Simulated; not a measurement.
# Lu3S5, PBE: a self-consistent calculation at fixed positions

Program: an electronic-structure code (development build), plane waves with its own PAW datasets. The system is an isolated atom, molecule or cluster in a periodic box.

## Input

Lengths are in Å, energies in eV and positions fractional. Keys for the starting density, mixing and convergence are left out.

```yaml
crystal:
  lattice:
    - [14.232496, 0.0, 0.0]
    - [0.0, 11.836024, 0.0]
    - [0.0, 0.0, 12.536886]
  atoms:
    - { symbol: Lu, position: [0.501205669, 0.535436684, 0.501540158] }
    - { symbol: S, position: [0.5726615, 0.583695846, 0.324807668] }
    - { symbol: S, position: [0.57577549, 0.344040932, 0.485600196] }
    - { symbol: S, position: [0.428758258, 0.470027627, 0.675192332] }
    - { symbol: S, position: [0.36103642, 0.461402907, 0.404395502] }
    - { symbol: S, position: [0.644069891, 0.603049876, 0.604367892] }
    - { symbol: Lu, position: [0.286111218, 0.653221909, 0.422501653] }
    - { symbol: Lu, position: [0.713888782, 0.655959068, 0.420276854] }
kpoints:
  mp_grid: { grid: [1, 1, 1], shift: [0.0, 0.0, 0.0] }
magnetization:
  spin_polarized: false
scf:
  occupations: { method: gaussian, width: 0.1332 }
  lower_state_search: "off"
hamiltonian:
  pseudopotentials: { kind: paw }
  xc: pbe
basis:
  ecutwfc: 420
```

## Result

- Free energy: -48706.2015 eV per cell, -6088.2752 eV per atom (its zero depends on the PAW datasets)
- Energy extrapolated to zero smearing: -48706.1012 eV per cell
- Valence electrons: 105
- k-points at the start of the run: 1
- Spin: not polarised

Electrons near each atom are the smooth valence density's integral over a sphere (radii in Å: Lu 1.40, S 1.32). The spheres may overlap, only waves up to 11 Å⁻¹ are summed, and the values aren't ionic charges.

| Atom | Electrons |
|---|---|
| Lu 1 | 23.17 |
| S 2 | 5.30 |
| S 3 | 5.01 |
| S 4 | 5.01 |
| S 5 | 5.27 |
| S 6 | 5.24 |
| Lu 7 | 22.69 |
| Lu 8 | 22.82 |

Long-wave Fourier components of the smooth valence density, as its integral over the cell times exp(-iG·r), in electrons:

| h k l | d, Å | Re | Im |
|---|---|---|---|
| 1 0 0 | 14.232 | -58.9 | 2.98 |
| 0 0 1 | 12.537 | -86.9 | -22.5 |
| 0 1 0 | 11.836 | -75.0 | 43.6 |
| 1 0 1 | 9.408 | 48.1 | 2.73 |
| 1 0 -1 | 9.408 | 48.9 | -7.77 |
| 1 1 0 | 9.100 | 44.0 | -13.1 |
| 1 -1 0 | 9.100 | 51.1 | 12.3 |
| 0 1 1 | 8.606 | 79.9 | -24.3 |
| 0 1 -1 | 8.606 | 43.6 | -48.8 |
| 1 1 1 | 7.365 | -42.0 | 7.78 |
| 1 1 -1 | 7.365 | -32.9 | 13.6 |
| 1 -1 1 | 7.365 | -35.4 | -12.2 |
| 1 -1 -1 | 7.365 | -46.1 | -7.48 |
| 2 0 0 | 7.116 | -10.3 | -4.99 |

This state isn't known to be the ground state.
